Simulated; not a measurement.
# Ca2H2Br2, PBE: a self-consistent calculation at fixed positions

Program: an electronic-structure code (development build), plane waves with its own PAW datasets. The cell is a slab in vacuum. It was generated, and needn't be a real material.

## Input

Lengths are in Å, energies in eV and positions fractional. Keys for the starting density, mixing and convergence are left out.

```yaml
crystal:
  lattice:
    - [3.72736, 0.0, 0.0]
    - [-0.010371, -3.881668, 0.0]
    - [0.0, 0.0, 19.306433]
  atoms:
    - { symbol: Ca, position: [0.495983, 0.992345, 0.269719] }
    - { symbol: Ca, position: [0.91938, 0.511205, 0.142841] }
    - { symbol: H, position: [0.978527, 0.033667, 0.202995] }
    - { symbol: H, position: [0.526347, 0.552754, 0.193464] }
    - { symbol: Br, position: [0.482914, 0.986318, 0.058717] }
    - { symbol: Br, position: [0.096585, 0.515599, 0.35384] }
kpoints:
  mp_grid: { grid: [5, 5, 1], shift: [0.0, 0.5, 0.0] }
magnetization:
  spin_polarized: false
scf:
  occupations: { method: gaussian, width: 0.0891 }
  lower_state_search: "off"
hamiltonian:
  pseudopotentials: { kind: paw }
  xc: pbe
basis:
  ecutwfc: 420
```

## Result

- Free energy: -9238.9432 eV per cell, -1539.8239 eV per atom (its zero depends on the PAW datasets)
- Energy extrapolated to zero smearing: -9238.9432 eV per cell
- Valence electrons: 36
- k-points at the start of the run: 13
- Spin: not polarised

Electrons near each atom are the smooth valence density's integral over a sphere (radii in Å: Ca 1.40, H 0.66, Br 1.40). The spheres may overlap, only waves up to 11 Å⁻¹ are summed, and the values aren't ionic charges.

| Atom | Electrons |
|---|---|
| Ca 1 | 8.42 |
| Ca 2 | 8.56 |
| H 3 | 0.68 |
| H 4 | 0.72 |
| Br 5 | 6.08 |
| Br 6 | 6.09 |

Long-wave Fourier components of the smooth valence density, as the integral over the cell of the density times exp(-iG·r), in electrons:

| h k l | d, Å | Re | Im |
|---|---|---|---|
| 0 0 1 | 19.306 | 7.78 | -27.1 |
| 0 0 2 | 9.653 | -9.42 | -6.04 |
| 0 0 3 | 6.436 | 1.79 | -2.11 |
| 0 0 4 | 4.827 | -3.50 | -5.97 |
| 0 1 0 | 3.882 | 0.02 | 1.70 |
| 0 0 5 | 3.861 | -4.27 | 1.33 |
| 0 1 1 | 3.805 | 2.57 | 0.74 |
| 0 1 -1 | 3.805 | 0.07 | 0.04 |
| 1 0 0 | 3.727 | -1.52 | 0.55 |
| 1 0 1 | 3.660 | -0.71 | 3.89 |
| 1 0 -1 | 3.660 | -1.91 | 2.21 |
| 0 1 2 | 3.601 | -0.67 | 1.24 |
| 0 1 -2 | 3.601 | -1.31 | -1.90 |
| 1 0 2 | 3.477 | 6.24 | -1.83 |

This state isn't known to be the ground state.
